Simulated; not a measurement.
# CsF6BiSe4TiZr, r2SCAN: a self-consistent calculation at fixed positions

Program: an electronic-structure code (development build), plane waves with its own PAW datasets. The cell is a stack of two films. It was generated, and needn't be a real material.

## Input

Lengths are in Å, energies in eV and positions fractional. Keys for the starting density, mixing and convergence are left out.

```yaml
crystal:
  lattice:
    - [5.722211, -0.03114, -0.039218]
    - [-0.576616, 7.158594, -0.217701]
    - [-0.05174, -0.233898, 7.546044]
  atoms:
    - { symbol: Cs, position: [0.954085, 0.327244, 0.07669] }
    - { symbol: F, position: [0.263182, 0.235411, 0.399125] }
    - { symbol: F, position: [0.169445, 0.759107, 0.257451] }
    - { symbol: F, position: [0.561137, 0.580647, 0.130097] }
    - { symbol: F, position: [0.652149, 0.917381, 0.285593] }
    - { symbol: F, position: [0.732812, 0.377422, 0.429318] }
    - { symbol: F, position: [0.331763, 0.078797, 0.069819] }
    - { symbol: Bi, position: [0.442328, 0.822909, 0.093942] }
    - { symbol: Se, position: [0.560724, 0.122199, 0.870525] }
    - { symbol: Se, position: [0.042073, 0.593397, 0.558519] }
    - { symbol: Ti, position: [0.317349, 0.352115, 0.734754] }
    - { symbol: Se, position: [0.55196, 0.61779, 0.877727] }
    - { symbol: Se, position: [0.066652, 0.096658, 0.57516] }
    - { symbol: Zr, position: [0.307429, 0.836697, 0.718119] }
kpoints:
  mp_grid: { grid: [3, 3, 3], shift: [0.5, 0.5, 0.0] }
magnetization:
  spin_polarized: false
scf:
  occupations: { method: fermi_dirac }
  lower_state_search: "off"
hamiltonian:
  pseudopotentials: { kind: paw }
  xc: r2scan
basis:
  ecutwfc: 500
```

## Result

- Free energy: -51561.8089 eV per cell, -3682.9864 eV per atom (its zero depends on the PAW datasets)
- Energy extrapolated to zero smearing: -51561.7051 eV per cell
- Valence electrons: 154
- k-points at the start of the run: 14
- Spin: not polarised

Electrons near each atom are the smooth valence density's integral over a sphere (radii in Å: Cs 1.40, F 0.96, Bi 1.40, Se 1.40, Ti 1.40, Zr 1.40). The spheres may overlap, only waves up to 11 Å⁻¹ are summed, and the values aren't ionic charges.

| Atom | Electrons |
|---|---|
| Cs 1 | 6.71 |
| F 2 | 6.64 |
| F 3 | 6.72 |
| F 4 | 6.85 |
| F 5 | 6.75 |
| F 6 | 6.60 |
| F 7 | 6.82 |
| Bi 8 | 13.60 |
| Se 9 | 15.31 |
| Se 10 | 14.95 |
| Ti 11 | 10.73 |
| Se 12 | 15.74 |
| Se 13 | 15.04 |
| Zr 14 | 10.13 |

Long-wave Fourier components of the smooth valence density, as its integral over the cell times exp(-iG·r), in electrons:

| h k l | d, Å | Re | Im |
|---|---|---|---|
| 0 0 1 | 7.535 | 5.09 | 15.3 |
| 0 1 0 | 7.145 | 2.76 | 3.52 |
| 1 0 0 | 5.700 | -23.7 | -23.5 |
| 0 1 -1 | 5.353 | -4.13 | 15.0 |
| 0 1 1 | 5.031 | 15.0 | 6.72 |
| 1 -1 0 | 4.657 | -8.39 | 1.37 |
| 1 0 -1 | 4.588 | -58.3 | 14.5 |
| 1 0 1 | 4.505 | -38.6 | 5.62 |
| 1 1 0 | 4.279 | -4.78 | -21.3 |
| 1 -1 1 | 4.006 | -1.98 | 16.6 |
| 1 -1 -1 | 3.918 | -7.49 | 3.00 |
| 1 1 -1 | 3.806 | 9.54 | -16.7 |
| 0 0 2 | 3.767 | 4.38 | -7.10 |
| 1 1 1 | 3.642 | -8.99 | -11.2 |

This state isn't known to be the ground state.
